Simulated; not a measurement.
# O4K2Dy, PBE +U: a self-consistent calculation at fixed positions

Program: an electronic-structure code (development build), plane waves with its own PAW datasets. The cell is a known structure type with other elements put in, at an estimated volume. It was generated, and needn't be a real material.

## Input

Lengths are in Å, energies in eV and positions fractional. Keys for the starting density, mixing and convergence are left out.

```yaml
crystal:
  lattice:
    - [0.0, 4.326491, 0.0]
    - [4.326491, 0.0, 0.0]
    - [2.163246, 2.163246, -6.552114]
  atoms:
    - { symbol: O, position: [0.151, 0.151, 0.698] }
    - { symbol: O, position: [0.849, 0.849, 0.302] }
    - { symbol: O, position: [0.5, 0.0, 0.0] }
    - { symbol: O, position: [0.0, 0.5, 0.0] }
    - { symbol: K, position: [0.352, 0.352, 0.296] }
    - { symbol: K, position: [0.648, 0.648, 0.704] }
    - { symbol: Dy, position: [0.0, 0.0, 0.0] }
kpoints:
  mp_grid: { grid: [5, 5, 3], shift: [0.5, 0.5, 0.0] }
magnetization:
  spin_polarized: false
scf:
  occupations: { method: methfessel_paxton, width: 0.2901 }
hamiltonian:
  pseudopotentials: { kind: paw }
  xc: pbe
  hubbard:
    projectors: all-electron-ortho-atomic
    sites: [{ species: Dy, l: f, u_eff: 3.44 }]
basis:
  ecutwfc: 420
```

## Result

- Free energy: -15945.4769 eV per cell, -2277.9253 eV per atom (its zero depends on the PAW datasets)
- Energy extrapolated to zero smearing: -15945.4672 eV per cell
- Valence electrons: 62
- k-points at the start of the run: 38 (the crystal's symmetry wasn't imposed)
- Spin: not polarised

Electrons near each atom are the smooth valence density's integral over a sphere (radii in Å: O 0.95, K 1.40, Dy 1.40). The spheres may overlap, only waves up to 11 Å⁻¹ are summed, and the values aren't ionic charges.

| Atom | Electrons |
|---|---|
| O 1 | 5.51 |
| O 2 | 5.51 |
| O 3 | 5.56 |
| O 4 | 5.56 |
| K 5 | 7.86 |
| K 6 | 7.86 |
| Dy 7 | 18.59 |

Eigenvalues of the Hubbard occupation matrices (for one spin):

- Dy 7 4f: 0.00 0.22 0.64 0.70 0.99 1.00 1.00

Long-wave Fourier components of the smooth valence density, as its integral over the cell times exp(-iG·r), in electrons:

| h k l | d, Å | Re | Im |
|---|---|---|---|
| 0 0 1 | 6.552 | 21.1 | 0.00 |
| 0 1 1 | 4.108 | 13.5 | 0.00 |
| 1 0 1 | 4.108 | 13.5 | 0.00 |
| 0 1 0 | 4.108 | 13.5 | 0.00 |
| 1 0 0 | 4.108 | 13.5 | 0.00 |
| 0 0 2 | 3.276 | 5.97 | 0.00 |
| 0 1 2 | 3.074 | 13.7 | 0.00 |
| 1 0 2 | 3.074 | 13.7 | 0.00 |
| 0 1 -1 | 3.074 | 13.7 | 0.00 |
| 1 0 -1 | 3.074 | 13.7 | 0.00 |
| 1 -1 0 | 3.059 | 22.9 | 0.00 |
| 1 1 1 | 3.059 | 22.9 | 0.00 |
| 1 1 2 | 2.772 | -2.08 | 0.00 |
| 1 -1 1 | 2.772 | -2.05 | 0.00 |

This state isn't known to be the ground state.
